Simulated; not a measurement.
# Mo2C3Er2, r2SCAN +U: a self-consistent calculation at fixed positions

Program: an electronic-structure code (development build), plane waves with its own PAW datasets. The cell is strained, with displaced atoms. It was generated, and needn't be a real material.

## Input

Lengths are in Å, energies in eV and positions fractional. Keys for the starting density, mixing and convergence are left out.

```yaml
crystal:
  lattice:
    - [0.013869, 3.30055, -0.040334]
    - [5.568766, -1.626051, 0.057739]
    - [1.939598, 0.072606, -5.290409]
  atoms:
    - { symbol: Mo, position: [0.136241, 0.294743, 0.684069], spin: 2.0 }
    - { symbol: Mo, position: [0.815562, 0.711448, 0.333882], spin: 2.0 }
    - { symbol: C, position: [0.991769, 0.005055, 0.005376] }
    - { symbol: Er, position: [0.371199, 0.776571, 0.852192], spin: 3.0 }
    - { symbol: Er, position: [0.601442, 0.1984, 0.189815], spin: 3.0 }
    - { symbol: C, position: [0.739768, 0.505767, 0.76367] }
    - { symbol: C, position: [0.245493, 0.502095, 0.285233] }
kpoints:
  mp_grid: { grid: [6, 4, 4], shift: [0.5, 0.0, 0.0] }
magnetization:
  spin_polarized: true
scf:
  occupations: { method: fermi_dirac }
hamiltonian:
  pseudopotentials: { kind: paw }
  xc: r2scan
  hubbard:
    projectors: all-electron-ortho-atomic
    sites: [{ species: Er, l: f, u_eff: 2.89 }]
basis:
  ecutwfc: 500
```

## Result

- Free energy: -34891.7938 eV per cell, -4984.5420 eV per atom (its zero depends on the PAW datasets)
- Energy extrapolated to zero smearing: -34891.7483 eV per cell
- Valence electrons: 84
- k-points at the start of the run: 48
- Spin: collinear
- Total spin moment of the cell: about 6.0 μB

Electrons near each atom are the smooth valence density's integral over a sphere (radii in Å: Mo 1.40, C 1.06, Er 1.40). The spheres may overlap, only waves up to 11 Å⁻¹ are summed, and the values aren't ionic charges. The spin moments are the program's own, from other spheres that don't overlap.

| Atom | Electrons | Spin moment, μB |
|---|---|---|
| Mo 1 | 13.02 | -0.04 |
| Mo 2 | 13.06 | -0.04 |
| C 3 | 4.11 | -0.01 |
| Er 4 | 20.14 | 3.00 |
| Er 5 | 20.08 | 3.00 |
| C 6 | 3.87 | -0.01 |
| C 7 | 3.96 | -0.01 |

Long-wave Fourier components of the smooth valence density, as its integral over the cell times exp(-iG·r), in electrons:

| h k l | d, Å | Re | Im |
|---|---|---|---|
| 0 0 1 | 5.302 | 10.9 | -1.85 |
| 0 1 0 | 5.248 | -0.17 | 0.92 |
| 0 1 1 | 4.583 | -1.73 | -0.45 |
| 0 1 -1 | 3.225 | 19.1 | 5.70 |
| 1 -1 0 | 3.148 | -10.9 | 1.94 |
| 1 0 0 | 3.148 | -11.2 | -0.45 |
| 1 0 1 | 2.868 | 11.2 | 0.97 |
| 1 -1 -1 | 2.805 | 5.19 | 0.74 |
| 0 1 2 | 2.773 | -27.9 | 4.28 |
| 0 2 1 | 2.750 | -21.6 | -0.72 |
| 0 0 2 | 2.651 | -22.9 | 5.60 |
| 0 2 0 | 2.624 | -27.9 | -3.50 |
| 1 -1 1 | 2.619 | -29.7 | 1.20 |
| 1 0 -1 | 2.570 | -30.3 | -6.93 |

This state isn't known to be the ground state. An open f shell has many self-consistent states, and a run often ends in a higher one.
